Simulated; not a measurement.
# Sr3FSn, HSE06: a self-consistent calculation at fixed positions

Program: an electronic-structure code (development build), plane waves with its own PAW datasets. The cell is a known structure type with other elements put in, at an estimated volume. It was generated, and needn't be a real material.

## Input

Lengths are in Å, energies in eV and positions fractional. Keys for the starting density, mixing and convergence are left out.

```yaml
crystal:
  lattice:
    - [5.105913, 0.0, 0.0]
    - [0.0, 5.105913, 0.0]
    - [0.0, 0.0, 5.105913]
  atoms:
    - { symbol: Sr, position: [0.0, 0.5, 0.5] }
    - { symbol: Sr, position: [0.5, 0.0, 0.5] }
    - { symbol: Sr, position: [0.5, 0.5, 0.0] }
    - { symbol: F, position: [0.5, 0.5, 0.5] }
    - { symbol: Sn, position: [0.0, 0.0, 0.0] }
kpoints:
  mp_grid: { grid: [2, 2, 2], shift: [0, 0, 0] }
magnetization:
  spin_polarized: false
scf:
  occupations: { method: fermi_dirac }
hamiltonian:
  pseudopotentials: { kind: paw }
  xc: hse06
basis:
  ecutwfc: 420
```

## Result

The hybrid ran on the mesh above. Its free energy and density were then corrected to a 4×4×4 mesh, by adding the change that a PBE run showed between the two meshes.

- Free energy: -17480.6159 eV per cell, -3496.1232 eV per atom (its zero depends on the PAW datasets)
- Valence electrons: 51
- k-points at the start of the run: 4
- Spin: not polarised

Electrons near each atom are the smooth valence density's integral over a sphere (radii in Å: Sr 1.40, F 0.96, Sn 1.40). The spheres may overlap, only waves up to 11 Å⁻¹ are summed, and the values aren't ionic charges.

| Atom | Electrons |
|---|---|
| Sr 1 | 8.09 |
| Sr 2 | 8.09 |
| Sr 3 | 8.09 |
| F 4 | 6.77 |
| Sn 5 | 12.27 |

Long-wave Fourier components of the smooth valence density, as its integral over the cell times exp(-iG·r), in electrons:

| h k l | d, Å | Re | Im |
|---|---|---|---|
| 0 0 1 | 5.106 | -1.95 | 0.00 |
| 0 1 0 | 5.106 | -1.95 | 0.00 |
| 1 0 0 | 5.106 | -1.95 | 0.00 |
| 0 1 1 | 3.610 | 9.72 | 0.00 |
| 0 1 -1 | 3.610 | 9.72 | 0.00 |
| 1 0 1 | 3.610 | 9.72 | 0.00 |
| 1 0 -1 | 3.610 | 9.72 | 0.00 |
| 1 1 0 | 3.610 | 9.72 | 0.00 |
| 1 -1 0 | 3.610 | 9.72 | 0.00 |
| 1 1 1 | 2.948 | 16.0 | 0.00 |
| 1 1 -1 | 2.948 | 16.0 | 0.00 |
| 1 -1 1 | 2.948 | 16.0 | 0.00 |
| 1 -1 -1 | 2.948 | 16.0 | 0.00 |
| 0 0 2 | 2.553 | 23.1 | 0.00 |

This state isn't known to be the ground state.
